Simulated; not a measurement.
# PbN6Li8, a composed functional: a self-consistent calculation at fixed positions

Program: an electronic-structure code (development build), plane waves with its own PAW datasets. The cell is a known structure type with other elements put in, at an estimated volume. It was generated, and needn't be a real material.

## Input

Lengths are in Å, energies in eV and positions fractional. Keys for the starting density, mixing and convergence are left out.

```yaml
crystal:
  lattice:
    - [5.649839, 0.0, 0.0]
    - [-2.824919, 4.892905, 0.0]
    - [0.0, -3.261933, 5.31042]
  atoms:
    - { symbol: Pb, position: [0.0, 0.0, 0.0] }
    - { symbol: "N", position: [0.3975, 0.154, 0.2505] }
    - { symbol: "N", position: [0.0965, 0.494, 0.2505] }
    - { symbol: "N", position: [0.7565, 0.853, 0.2505] }
    - { symbol: "N", position: [0.6025, 0.846, 0.7495] }
    - { symbol: "N", position: [0.9035, 0.506, 0.7495] }
    - { symbol: "N", position: [0.2435, 0.147, 0.7495] }
    - { symbol: Li, position: [0.3506, 0.7012, 0.0518] }
    - { symbol: Li, position: [0.6494, 0.2988, 0.9482] }
    - { symbol: Li, position: [0.4929, 0.5958, 0.3597] }
    - { symbol: Li, position: [0.7639, 0.2568, 0.3597] }
    - { symbol: Li, position: [0.1029, 0.8668, 0.3597] }
    - { symbol: Li, position: [0.5071, 0.4042, 0.6403] }
    - { symbol: Li, position: [0.2361, 0.7432, 0.6403] }
    - { symbol: Li, position: [0.8971, 0.1332, 0.6403] }
kpoints:
  mp_grid: { grid: [4, 4, 4], shift: [0.0, 0.0, 0.0] }
magnetization:
  spin_polarized: false
scf:
  occupations: { method: fermi_dirac }
  lower_state_search: "off"
hamiltonian:
  pseudopotentials: { kind: paw }
  xc: { exchange: r2scan, correlation: pbesol }
basis:
  ecutwfc: 500
```

## Result

- Free energy: -15891.1853 eV per cell, -1059.4124 eV per atom (its zero depends on the PAW datasets)
- Energy extrapolated to zero smearing: -15890.9433 eV per cell
- Valence electrons: 68
- k-points at the start of the run: 14
- Spin: not polarised

Electrons near each atom are the smooth valence density's integral over a sphere (radii in Å: Pb 1.40, N 1.02, Li 1.40). The spheres may overlap, only waves up to 11 Å⁻¹ are summed, and the values aren't ionic charges.

| Atom | Electrons |
|---|---|
| Pb 1 | 12.24 |
| N 2 | 4.69 |
| N 3 | 4.69 |
| N 4 | 4.69 |
| N 5 | 4.69 |
| N 6 | 4.69 |
| N 7 | 4.69 |
| Li 8 | 3.08 |
| Li 9 | 3.08 |
| Li 10 | 3.81 |
| Li 11 | 3.81 |
| Li 12 | 3.81 |
| Li 13 | 3.81 |
| Li 14 | 3.81 |
| Li 15 | 3.81 |

Long-wave Fourier components of the smooth valence density, as its integral over the cell times exp(-iG·r), in electrons:

| h k l | d, Å | Re | Im |
|---|---|---|---|
| 0 0 1 | 5.310 | 6.15 | 0.00 |
| 0 1 -1 | 4.677 | 7.56 | 0.00 |
| 1 0 0 | 4.677 | 7.56 | 0.00 |
| 1 -1 0 | 4.677 | 7.56 | 0.00 |
| 1 0 -1 | 4.169 | 8.87 | 0.00 |
| 1 -1 1 | 4.169 | 8.87 | 0.00 |
| 0 1 0 | 4.169 | 8.87 | 0.00 |
| 0 1 -2 | 3.089 | 4.56 | 0.00 |
| 1 0 1 | 3.089 | 4.56 | 0.00 |
| 1 -1 -1 | 3.089 | 4.56 | 0.00 |
| 1 1 -1 | 2.825 | -4.34 | 0.00 |
| 2 -1 0 | 2.825 | -4.34 | 0.00 |
| 1 -2 1 | 2.825 | -4.34 | 0.00 |
| 1 0 -2 | 2.670 | 7.60 | 0.00 |

This state isn't known to be the ground state.
